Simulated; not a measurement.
# Ba2Si2RhW, PBEsol: a self-consistent calculation at fixed positions

Program: an electronic-structure code (development build), plane waves with its own PAW datasets. The cell is a crystal's, with a point defect. It was generated, and needn't be a real material.

## Input

Lengths are in Å, energies in eV and positions fractional. Keys for the starting density, mixing and convergence are left out.

```yaml
crystal:
  lattice:
    - [2.27711, 3.834253, -0.007771]
    - [-2.171057, 3.773023, -0.005968]
    - [-0.003978, -0.017508, 9.757542]
  atoms:
    - { symbol: Ba, position: [0.01101, 0.966691, 0.997578] }
    - { symbol: Ba, position: [0.984395, 0.998242, 0.497013] }
    - { symbol: Si, position: [0.355645, 0.306662, 0.249902] }
    - { symbol: Si, position: [0.654711, 0.684618, 0.769854] }
    - { symbol: Rh, position: [0.30109, 0.367399, 0.73219] }
    - { symbol: W, position: [0.616499, 0.67388, 0.228024] }
kpoints:
  mp_grid: { grid: [5, 5, 2], shift: [0.0, 0.0, 0.0] }
magnetization:
  spin_polarized: false
scf:
  occupations: { method: gaussian, width: 0.0549 }
  lower_state_search: "off"
hamiltonian:
  pseudopotentials: { kind: paw }
  xc: pbesol
basis:
  ecutwfc: 420
```

## Result

- Free energy: -29562.3289 eV per cell, -4927.0548 eV per atom (its zero depends on the PAW datasets)
- Energy extrapolated to zero smearing: -29562.3224 eV per cell
- Valence electrons: 59
- k-points at the start of the run: 26
- Spin: not polarised

Electrons near each atom are the smooth valence density's integral over a sphere (radii in Å: Ba 1.40, Si 1.40, Rh 1.40, W 1.40). The spheres may overlap, only waves up to 11 Å⁻¹ are summed, and the values aren't ionic charges.

| Atom | Electrons |
|---|---|
| Ba 1 | 7.41 |
| Ba 2 | 7.36 |
| Si 3 | 3.52 |
| Si 4 | 3.12 |
| Rh 5 | 16.11 |
| W 6 | 12.36 |

Long-wave Fourier components of the smooth valence density, as its integral over the cell times exp(-iG·r), in electrons:

| h k l | d, Å | Re | Im |
|---|---|---|---|
| 0 0 1 | 9.758 | 0.46 | 3.08 |
| 0 0 2 | 4.879 | -16.5 | -5.02 |
| 1 0 0 | 3.886 | -3.23 | -5.77 |
| 1 1 0 | 3.803 | -0.59 | 3.43 |
| 0 1 0 | 3.793 | -4.33 | -0.21 |
| 1 0 -1 | 3.613 | -15.4 | -1.35 |
| 1 0 1 | 3.607 | 14.2 | 4.36 |
| 1 1 -1 | 3.547 | 16.4 | 1.42 |
| 1 1 1 | 3.539 | -15.9 | -6.13 |
| 0 1 -1 | 3.537 | -13.4 | 7.37 |
| 0 1 1 | 3.534 | 13.8 | -1.14 |
| 0 0 3 | 3.252 | 0.14 | -3.35 |
| 1 0 -2 | 3.043 | 18.1 | 3.05 |
| 1 0 2 | 3.036 | 15.7 | 7.77 |

This state isn't known to be the ground state.
